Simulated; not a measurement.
# Ca3Cl7Ag2, r2SCAN: a self-consistent calculation at fixed positions

Program: an electronic-structure code (development build), plane waves with its own PAW datasets. The cell is a known structure type with other elements put in, at an estimated volume. It was generated, and needn't be a real material.

## Input

Lengths are in Å, energies in eV and positions fractional. Keys for the starting density, mixing and convergence are left out.

```yaml
crystal:
  lattice:
    - [3.106337, 5.380327, 0.0]
    - [-3.106337, 5.380327, 0.0]
    - [0.0, -3.586884, 9.88155]
  atoms:
    - { symbol: Ca, position: [0.1429, 0.1429, 0.4287] }
    - { symbol: Ca, position: [0.8571, 0.8571, 0.5713] }
    - { symbol: Cl, position: [0.581, 0.581, 0.254] }
    - { symbol: Cl, position: [0.092, 0.581, 0.254] }
    - { symbol: Cl, position: [0.581, 0.092, 0.254] }
    - { symbol: Cl, position: [0.908, 0.419, 0.746] }
    - { symbol: Cl, position: [0.419, 0.419, 0.746] }
    - { symbol: Cl, position: [0.419, 0.908, 0.746] }
    - { symbol: Cl, position: [0.5, 0.5, 0.5] }
    - { symbol: Ca, position: [0.0, 0.0, 0.0] }
    - { symbol: Ag, position: [0.3356, 0.3356, 0.0068] }
    - { symbol: Ag, position: [0.6644, 0.6644, 0.9932] }
kpoints:
  mp_grid: { grid: [4, 4, 2], shift: [0.5, 0.5, 0.0] }
magnetization:
  spin_polarized: false
scf:
  occupations: { method: fermi_dirac }
  lower_state_search: "off"
hamiltonian:
  pseudopotentials: { kind: paw }
  xc: r2scan
basis:
  ecutwfc: 500
```

## Result

- Free energy: -28266.3161 eV per cell, -2355.5263 eV per atom (its zero depends on the PAW datasets)
- Energy extrapolated to zero smearing: -28266.2633 eV per cell
- Valence electrons: 117
- k-points at the start of the run: 12
- Spin: not polarised

Electrons near each atom are the smooth valence density's integral over a sphere (radii in Å: Ca 1.40, Cl 1.28, Ag 1.40). The spheres may overlap, only waves up to 11 Å⁻¹ are summed, and the values aren't ionic charges.

| Atom | Electrons |
|---|---|
| Ca 1 | 8.10 |
| Ca 2 | 8.10 |
| Cl 3 | 6.16 |
| Cl 4 | 6.16 |
| Cl 5 | 6.16 |
| Cl 6 | 6.16 |
| Cl 7 | 6.16 |
| Cl 8 | 6.16 |
| Cl 9 | 6.18 |
| Ca 10 | 8.12 |
| Ag 11 | 17.76 |
| Ag 12 | 17.76 |

Long-wave Fourier components of the smooth valence density, as its integral over the cell times exp(-iG·r), in electrons:

| h k l | d, Å | Re | Im |
|---|---|---|---|
| 0 0 1 | 9.882 | 21.4 | 0.00 |
| 0 1 0 | 5.294 | -16.2 | 0.00 |
| 1 0 0 | 5.294 | -16.2 | 0.00 |
| 1 1 -1 | 5.294 | -16.2 | 0.00 |
| 0 1 -1 | 5.058 | -10.4 | 0.00 |
| 1 0 -1 | 5.058 | -10.4 | 0.00 |
| 1 1 0 | 5.058 | -10.4 | 0.00 |
| 0 0 2 | 4.941 | 20.6 | 0.00 |
| 0 1 1 | 4.354 | -12.4 | 0.00 |
| 1 0 1 | 4.354 | -12.4 | 0.00 |
| 1 1 -2 | 4.354 | -12.4 | 0.00 |
| 0 1 -2 | 3.984 | -5.20 | 0.00 |
| 1 0 -2 | 3.984 | -5.20 | 0.00 |
| 1 1 1 | 3.984 | -5.20 | 0.00 |

This state isn't known to be the ground state.
